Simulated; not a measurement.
# Y2CI2, r2SCAN: a self-consistent calculation at fixed positions

Program: an electronic-structure code (development build), plane waves with its own PAW datasets. The cell is a crystal's, with a point defect. It was generated, and needn't be a real material.

## Input

Lengths are in Å, energies in eV and positions fractional. Keys for the starting density, mixing and convergence are left out.

```yaml
crystal:
  lattice:
    - [4.279656, 0.060461, 0.039178]
    - [0.060461, 4.137887, -0.03675]
    - [0.06622, -0.062117, 7.221819]
  atoms:
    - { symbol: "Y", position: [0.99107, 0.485747, 0.171612] }
    - { symbol: "Y", position: [0.499579, 0.98713, 0.81686] }
    - { symbol: C, position: [0.509255, 0.500313, 0.016451] }
    - { symbol: I, position: [0.992908, 0.502577, 0.624813] }
    - { symbol: I, position: [0.536144, 0.998528, 0.364188] }
kpoints:
  mp_grid: { grid: [4, 4, 3], shift: [0.0, 0.5, 0.5] }
magnetization:
  spin_polarized: false
scf:
  occupations: { method: fermi_dirac }
  lower_state_search: "off"
hamiltonian:
  pseudopotentials: { kind: paw }
  xc: r2scan
basis:
  ecutwfc: 500
```

## Result

- Free energy: -23030.1184 eV per cell, -4606.0237 eV per atom (its zero depends on the PAW datasets)
- Energy extrapolated to zero smearing: -23030.0837 eV per cell
- Valence electrons: 60
- k-points at the start of the run: 24
- Spin: not polarised

Electrons near each atom are the smooth valence density's integral over a sphere (radii in Å: Y 1.40, C 1.06, I 1.40). The spheres may overlap, only waves up to 11 Å⁻¹ are summed, and the values aren't ionic charges.

| Atom | Electrons |
|---|---|
| Y 1 | 8.87 |
| Y 2 | 8.79 |
| C 3 | 3.58 |
| I 4 | 15.20 |
| I 5 | 15.21 |

Long-wave Fourier components of the smooth valence density, as its integral over the cell times exp(-iG·r), in electrons:

| h k l | d, Å | Re | Im |
|---|---|---|---|
| 0 0 1 | 7.220 | -8.87 | -0.84 |
| 1 0 0 | 4.278 | -3.16 | 4.09 |
| 0 1 0 | 4.136 | -3.43 | 0.27 |
| 1 0 1 | 3.711 | -1.44 | 4.11 |
| 1 0 -1 | 3.651 | -5.40 | -7.65 |
| 0 1 -1 | 3.617 | -1.86 | 5.25 |
| 0 0 2 | 3.610 | -6.21 | -1.27 |
| 0 1 1 | 3.562 | -3.86 | -5.75 |
| 1 1 0 | 3.018 | -28.1 | 0.57 |
| 1 -1 0 | 2.931 | -27.4 | 2.16 |
| 1 0 2 | 2.785 | -1.81 | -26.0 |
| 1 1 1 | 2.784 | 12.3 | -1.91 |
| 1 1 -1 | 2.784 | 9.34 | -1.66 |
| 0 1 -2 | 2.744 | -3.37 | -26.4 |

This state isn't known to be the ground state.
